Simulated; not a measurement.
# VCl2, HSE06: a self-consistent calculation at fixed positions

Program: an electronic-structure code (development build), plane waves with its own PAW datasets. The cell matches entry 1528165 of the Crystallography Open Database, at 1.005 times its volume per atom.

## Input

Lengths are in Å, energies in eV and positions fractional. Keys for the starting density, mixing and convergence are left out.

```yaml
crystal:
  lattice:
    - [3.60593819, 0.0, 0.0]
    - [-1.8029691, 3.12283262, 0.0]
    - [0.0, 0.0, 5.83961657]
  atoms:
    - { symbol: V, position: [0.0, 0.0, 0.0], spin: 2.0 }
    - { symbol: Cl, position: [0.3333, 0.6667, 0.25] }
    - { symbol: Cl, position: [0.6667, 0.3333, 0.75] }
kpoints:
  mp_grid: { grid: [2, 2, 1], shift: [0, 0, 0] }
magnetization:
  spin_polarized: true
scf:
  occupations: { method: fermi_dirac, width: 0.0191 }
hamiltonian:
  pseudopotentials: { kind: paw }
  xc: hse06
basis:
  ecutwfc: 420
```

## Result

The hybrid ran on the mesh above. Its free energy and density were then corrected to a 6×6×3 mesh, by adding the change that a PBE run showed between the two meshes.

- Free energy: -5076.5219 eV per cell, -1692.1740 eV per atom (its zero depends on the PAW datasets)
- Valence electrons: 27
- k-points at the start of the run: 3
- Spin: collinear
- Total spin moment of the cell: about 3.0 μB

Electrons near each atom are the smooth valence density's integral over a sphere (radii in Å: V 1.40, Cl 1.28). The spheres may overlap, only waves up to 11 Å⁻¹ are summed, and the values aren't ionic charges. The spin moments are the program's own, from other spheres that don't overlap.

| Atom | Electrons | Spin moment, μB |
|---|---|---|
| V 1 | 11.84 | 2.57 |
| Cl 2 | 6.28 | -0.01 |
| Cl 3 | 6.28 | -0.01 |

Long-wave Fourier components of the smooth valence density, as its integral over the cell times exp(-iG·r), in electrons:

| h k l | d, Å | Re | Im |
|---|---|---|---|
| 0 0 1 | 5.840 | 11.2 | 0.00 |
| 1 -1 0 | 3.123 | 4.85 | 0.00 |
| 0 1 0 | 3.123 | 4.85 | 0.00 |
| 1 0 0 | 3.123 | 4.85 | 0.00 |
| 0 0 2 | 2.920 | 1.49 | 0.00 |
| 1 -1 1 | 2.754 | 13.1 | 0.00 |
| 1 -1 -1 | 2.754 | 2.49 | 0.00 |
| 0 1 1 | 2.754 | 13.1 | 0.00 |
| 0 1 -1 | 2.754 | 2.49 | 0.00 |
| 1 0 1 | 2.754 | 2.49 | 0.00 |
| 1 0 -1 | 2.754 | 13.1 | 0.00 |
| 1 -1 2 | 2.133 | 8.04 | 0.00 |
| 1 -1 -2 | 2.133 | 7.89 | 0.00 |
| 0 1 2 | 2.133 | 8.05 | 0.00 |

This state isn't known to be the ground state.
